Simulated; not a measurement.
# Cr2Sb8, LDA with spin-orbit coupling: a self-consistent calculation at fixed positions

Program: an electronic-structure code (development build), plane waves with its own PAW datasets. The cell is a known structure type with other elements put in, at an estimated volume. It was generated, and needn't be a real material.

## Input

Lengths are in Å, energies in eV and positions fractional. Keys for the starting density, mixing and convergence are left out.

```yaml
crystal:
  lattice:
    - [5.744272, 0.0, 0.0]
    - [0.0, 5.657073, 0.0]
    - [1.373731, 0.0, 8.235575]
  atoms:
    - { symbol: Cr, position: [0.0, 0.0, 0.0] }
    - { symbol: Cr, position: [0.0, 0.5, 0.5] }
    - { symbol: Sb, position: [0.259, 0.295, 0.75] }
    - { symbol: Sb, position: [0.741, 0.795, 0.75] }
    - { symbol: Sb, position: [0.741, 0.705, 0.25] }
    - { symbol: Sb, position: [0.259, 0.205, 0.25] }
    - { symbol: Sb, position: [0.398, 0.897, 0.403] }
    - { symbol: Sb, position: [0.602, 0.397, 0.097] }
    - { symbol: Sb, position: [0.602, 0.103, 0.597] }
    - { symbol: Sb, position: [0.398, 0.603, 0.903] }
kpoints:
  mp_grid: { grid: [3, 3, 3], shift: [0.5, 0.0, 0.5] }
magnetization:
  noncollinear: true
  spin_orbit: true
scf:
  occupations: { method: fermi_dirac }
hamiltonian:
  pseudopotentials: { kind: paw_fr }
  xc: lda
basis:
  ecutwfc: 420
```

## Result

- Free energy: -57335.6373 eV per cell, -5733.5637 eV per atom (its zero depends on the PAW datasets)
- Energy extrapolated to zero smearing: -57335.3057 eV per cell
- Valence electrons: 148
- k-points at the start of the run: 10
- Spin: spinor wavefunctions, with every site's spin moment under 0.01 μB

Electrons near each atom are the smooth valence density's integral over a sphere (radii in Å: Cr 1.40, Sb 1.40). The spheres may overlap, only waves up to 11 Å⁻¹ are summed, and the values aren't ionic charges.

| Atom | Electrons |
|---|---|
| Cr 1 | 12.84 |
| Cr 2 | 12.84 |
| Sb 3 | 13.55 |
| Sb 4 | 13.55 |
| Sb 5 | 13.55 |
| Sb 6 | 13.55 |
| Sb 7 | 13.71 |
| Sb 8 | 13.71 |
| Sb 9 | 13.71 |
| Sb 10 | 13.71 |

Long-wave Fourier components of the smooth valence density, as its integral over the cell times exp(-iG·r), in electrons:

| h k l | d, Å | Re | Im |
|---|---|---|---|
| 1 0 0 | 5.666 | -18.4 | 0.00 |
| 0 1 1 | 4.663 | -7.22 | 0.00 |
| 0 1 -1 | 4.663 | -7.22 | 0.00 |
| 0 0 2 | 4.118 | -6.75 | 0.00 |
| 1 1 0 | 4.003 | -26.0 | 0.00 |
| 1 -1 0 | 4.003 | 26.0 | 0.00 |
| 1 1 1 | 3.777 | 20.1 | 0.00 |
| 1 -1 1 | 3.777 | 20.1 | 0.00 |
| 1 0 2 | 3.627 | 34.7 | 0.00 |
| 1 1 -1 | 3.446 | 62.7 | 0.00 |
| 1 -1 -1 | 3.446 | 62.7 | 0.00 |
| 0 1 2 | 3.329 | -21.8 | 0.00 |
| 0 1 -2 | 3.329 | 21.8 | 0.00 |
| 1 0 -2 | 3.098 | -9.57 | 0.00 |

A later search on this cell and these settings reached a lower state, so the state above isn't the ground state.
